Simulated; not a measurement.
# Sb4As2S4, r2SCAN: a self-consistent calculation at fixed positions

Program: an electronic-structure code (development build), plane waves with its own PAW datasets. The cell is a known structure type with other elements put in, at an estimated volume, with no exact symmetry. It was generated, and needn't be a real material.

## Input

Lengths are in Å, energies in eV and positions fractional. Keys for the starting density, mixing and convergence are left out.

```yaml
crystal:
  lattice:
    - [0.04070936, 3.96664579, -0.01260251]
    - [5.57788592, -1.9280529, 0.08205727]
    - [-0.1879798, 2.01879947, -11.40678239]
  atoms:
    - { symbol: Sb, position: [0.028231, 0.717195, 0.819368] }
    - { symbol: Sb, position: [0.120359, 0.305247, 0.173343] }
    - { symbol: Sb, position: [0.863299, 0.216982, 0.585067] }
    - { symbol: Sb, position: [0.097612, 0.773317, 0.430617] }
    - { symbol: As, position: [0.436499, 0.795816, 0.987274] }
    - { symbol: As, position: [0.605488, 0.241222, 0.0462] }
    - { symbol: S, position: [0.230262, 0.196017, 0.775549] }
    - { symbol: S, position: [0.623381, 0.771003, 0.222381] }
    - { symbol: S, position: [0.677716, 0.795246, 0.560902] }
    - { symbol: S, position: [0.414898, 0.23589, 0.420354] }
kpoints:
  mp_grid: { grid: [5, 3, 2], shift: [0.0, 0.5, 0.5] }
magnetization:
  spin_polarized: false
scf:
  occupations: { method: gaussian, width: 0.0301 }
  lower_state_search: "off"
hamiltonian:
  pseudopotentials: { kind: paw }
  xc: r2scan
basis:
  ecutwfc: 500
```

## Result

- Free energy: -39346.0721 eV per cell, -3934.6072 eV per atom (its zero depends on the PAW datasets)
- Energy extrapolated to zero smearing: -39346.0711 eV per cell
- Valence electrons: 114
- k-points at the start of the run: 15
- Spin: not polarised

Electrons near each atom are the smooth valence density's integral over a sphere (radii in Å: Sb 1.40, As 1.40, S 1.32). The spheres may overlap, only waves up to 11 Å⁻¹ are summed, and the values aren't ionic charges.

| Atom | Electrons |
|---|---|
| Sb 1 | 12.90 |
| Sb 2 | 13.08 |
| Sb 3 | 12.96 |
| Sb 4 | 13.27 |
| As 5 | 13.86 |
| As 6 | 14.21 |
| S 7 | 5.11 |
| S 8 | 5.09 |
| S 9 | 5.75 |
| S 10 | 5.25 |

Long-wave Fourier components of the smooth valence density, as its integral over the cell times exp(-iG·r), in electrons:

| h k l | d, Å | Re | Im |
|---|---|---|---|
| 0 0 1 | 11.396 | 7.46 | -2.08 |
| 0 0 2 | 5.698 | 19.6 | -6.51 |
| 0 1 0 | 5.595 | 5.95 | 0.14 |
| 0 1 -1 | 5.087 | 5.82 | -4.07 |
| 0 1 1 | 4.960 | -12.7 | 2.26 |
| 0 1 -2 | 4.058 | 42.5 | 1.97 |
| 0 1 2 | 3.930 | -24.9 | 3.02 |
| 0 0 3 | 3.799 | -9.41 | -7.41 |
| 1 0 0 | 3.715 | 6.68 | -4.03 |
| 1 0 1 | 3.709 | -25.8 | 3.44 |
| 1 -1 1 | 3.676 | -0.32 | -2.07 |
| 1 -1 0 | 3.656 | -15.6 | 0.26 |
| 1 0 -1 | 3.377 | -15.2 | -11.3 |
| 1 0 2 | 3.366 | -3.82 | 12.9 |

This state isn't known to be the ground state.
